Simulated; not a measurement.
# Ga2O6La2, PBE: a self-consistent calculation at fixed positions

Program: an electronic-structure code (development build), plane waves with its own PAW datasets. The cell matches entry 1521187 of the Crystallography Open Database, at 1.017 times its volume per atom.

## Input

Lengths are in Å, energies in eV and positions fractional. Keys for the starting density, mixing and convergence are left out.

```yaml
crystal:
  lattice:
    - [2.787136, 1.609156, 4.502942]
    - [-2.787136, 1.609156, 4.502942]
    - [0.0, -3.218302, 4.502942]
  atoms:
    - { symbol: Ga, position: [0.0, 0.0, 0.0] }
    - { symbol: Ga, position: [0.5, 0.5, 0.5] }
    - { symbol: O, position: [0.8048, 0.6952, 0.25] }
    - { symbol: O, position: [0.25, 0.8048, 0.6952] }
    - { symbol: O, position: [0.6952, 0.25, 0.8048] }
    - { symbol: O, position: [0.1952, 0.3048, 0.75] }
    - { symbol: O, position: [0.75, 0.1952, 0.3048] }
    - { symbol: O, position: [0.3048, 0.75, 0.1952] }
    - { symbol: La, position: [0.25, 0.25, 0.25] }
    - { symbol: La, position: [0.75, 0.75, 0.75] }
kpoints:
  mp_grid: { grid: [4, 4, 4], shift: [0.0, 0.0, 0.0] }
magnetization:
  spin_polarized: false
scf:
  occupations: { method: fermi_dirac }
  lower_state_search: "off"
hamiltonian:
  pseudopotentials: { kind: paw }
  xc: pbe
basis:
  ecutwfc: 420
```

## Result

- Free energy: -23482.3962 eV per cell, -2348.2396 eV per atom (its zero depends on the PAW datasets)
- Energy extrapolated to zero smearing: -23482.3962 eV per cell
- Valence electrons: 84
- k-points at the start of the run: 13
- Spin: not polarised

Electrons near each atom are the smooth valence density's integral over a sphere (radii in Å: Ga 1.40, O 0.95, La 1.40). The spheres may overlap, only waves up to 11 Å⁻¹ are summed, and the values aren't ionic charges.

| Atom | Electrons |
|---|---|
| Ga 1 | 12.94 |
| Ga 2 | 12.94 |
| O 3 | 5.72 |
| O 4 | 5.72 |
| O 5 | 5.72 |
| O 6 | 5.72 |
| O 7 | 5.72 |
| O 8 | 5.72 |
| La 9 | 8.14 |
| La 10 | 8.14 |

Long-wave Fourier components of the smooth valence density, as its integral over the cell times exp(-iG·r), in electrons:

| h k l | d, Å | Re | Im |
|---|---|---|---|
| 1 0 1 | 3.928 | 17.8 | 0.00 |
| 0 1 1 | 3.928 | 17.8 | 0.00 |
| 1 1 0 | 3.928 | 17.8 | 0.00 |
| 0 1 -1 | 2.787 | 14.7 | 0.00 |
| 1 0 -1 | 2.787 | 14.7 | 0.00 |
| 1 -1 0 | 2.787 | 14.7 | 0.00 |
| 1 1 2 | 2.767 | 16.6 | 0.00 |
| 2 1 1 | 2.767 | 16.6 | 0.00 |
| 1 2 1 | 2.767 | 16.6 | 0.00 |
| 1 0 2 | 2.370 | -9.85 | 0.00 |
| 2 0 1 | 2.370 | 9.85 | 0.00 |
| 0 1 2 | 2.370 | 9.85 | 0.00 |
| 0 2 1 | 2.370 | -9.85 | 0.00 |
| 2 1 0 | 2.370 | -9.85 | 0.00 |

This state isn't known to be the ground state.
